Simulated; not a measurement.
# W2Rh6, PBEsol with spin-orbit coupling: a self-consistent calculation at fixed positions

Program: an electronic-structure code (development build), plane waves with its own PAW datasets. The cell is a known structure type with other elements put in, at an estimated volume. It was generated, and needn't be a real material.

## Input

Lengths are in Å, energies in eV and positions fractional. Keys for the starting density, mixing and convergence are left out.

```yaml
crystal:
  lattice:
    - [2.710769, 4.695186, 0.0]
    - [-2.710769, 4.695186, 0.0]
    - [0.0, 0.0, 4.322524]
  atoms:
    - { symbol: W, position: [0.3333, 0.3334, 0.25] }
    - { symbol: W, position: [0.6666, 0.6667, 0.75] }
    - { symbol: Rh, position: [0.833, 0.833, 0.25] }
    - { symbol: Rh, position: [0.167, 0.666, 0.75] }
    - { symbol: Rh, position: [0.334, 0.833, 0.25] }
    - { symbol: Rh, position: [0.167, 0.167, 0.75] }
    - { symbol: Rh, position: [0.833, 0.334, 0.25] }
    - { symbol: Rh, position: [0.666, 0.167, 0.75] }
kpoints:
  mp_grid: { grid: [4, 4, 4], shift: [0.0, 0.0, 0.5] }
magnetization:
  noncollinear: true
  spin_orbit: true
scf:
  occupations: { method: fermi_dirac }
hamiltonian:
  pseudopotentials: { kind: paw_fr }
  xc: pbesol
basis:
  ecutwfc: 420
```

## Result

- Free energy: -58607.1022 eV per cell, -7325.8878 eV per atom (its zero depends on the PAW datasets)
- Energy extrapolated to zero smearing: -58607.0171 eV per cell
- Valence electrons: 130
- k-points at the start of the run: 14
- Spin: spinor wavefunctions, with every site's spin moment under 0.01 μB

Electrons near each atom are the smooth valence density's integral over a sphere (radii in Å: W 1.40, Rh 1.40). The spheres may overlap, only waves up to 11 Å⁻¹ are summed, and the values aren't ionic charges.

| Atom | Electrons |
|---|---|
| W 1 | 12.59 |
| W 2 | 12.59 |
| Rh 3 | 16.63 |
| Rh 4 | 16.63 |
| Rh 5 | 16.63 |
| Rh 6 | 16.63 |
| Rh 7 | 16.63 |
| Rh 8 | 16.63 |

Long-wave Fourier components of the smooth valence density, as its integral over the cell times exp(-iG·r), in electrons:

| h k l | d, Å | Re | Im |
|---|---|---|---|
| 0 1 0 | 4.695 | 3.18 | 0.00 |
| 1 0 0 | 4.695 | 3.18 | 0.00 |
| 1 1 0 | 4.695 | 3.19 | 0.00 |
| 0 1 1 | 3.180 | 6.06 | 0.00 |
| 0 1 -1 | 3.180 | -6.06 | 0.00 |
| 1 0 1 | 3.180 | 6.06 | 0.00 |
| 1 0 -1 | 3.180 | -6.06 | 0.00 |
| 1 1 1 | 3.180 | -6.06 | 0.00 |
| 1 1 -1 | 3.180 | 6.06 | 0.00 |
| 1 -1 0 | 2.711 | -6.59 | 0.01 |
| 1 2 0 | 2.711 | -6.59 | 0.00 |
| 2 1 0 | 2.711 | -6.59 | 0.00 |
| 0 2 0 | 2.348 | -30.0 | 0.00 |
| 2 0 0 | 2.348 | -30.0 | 0.00 |

This state isn't known to be the ground state.
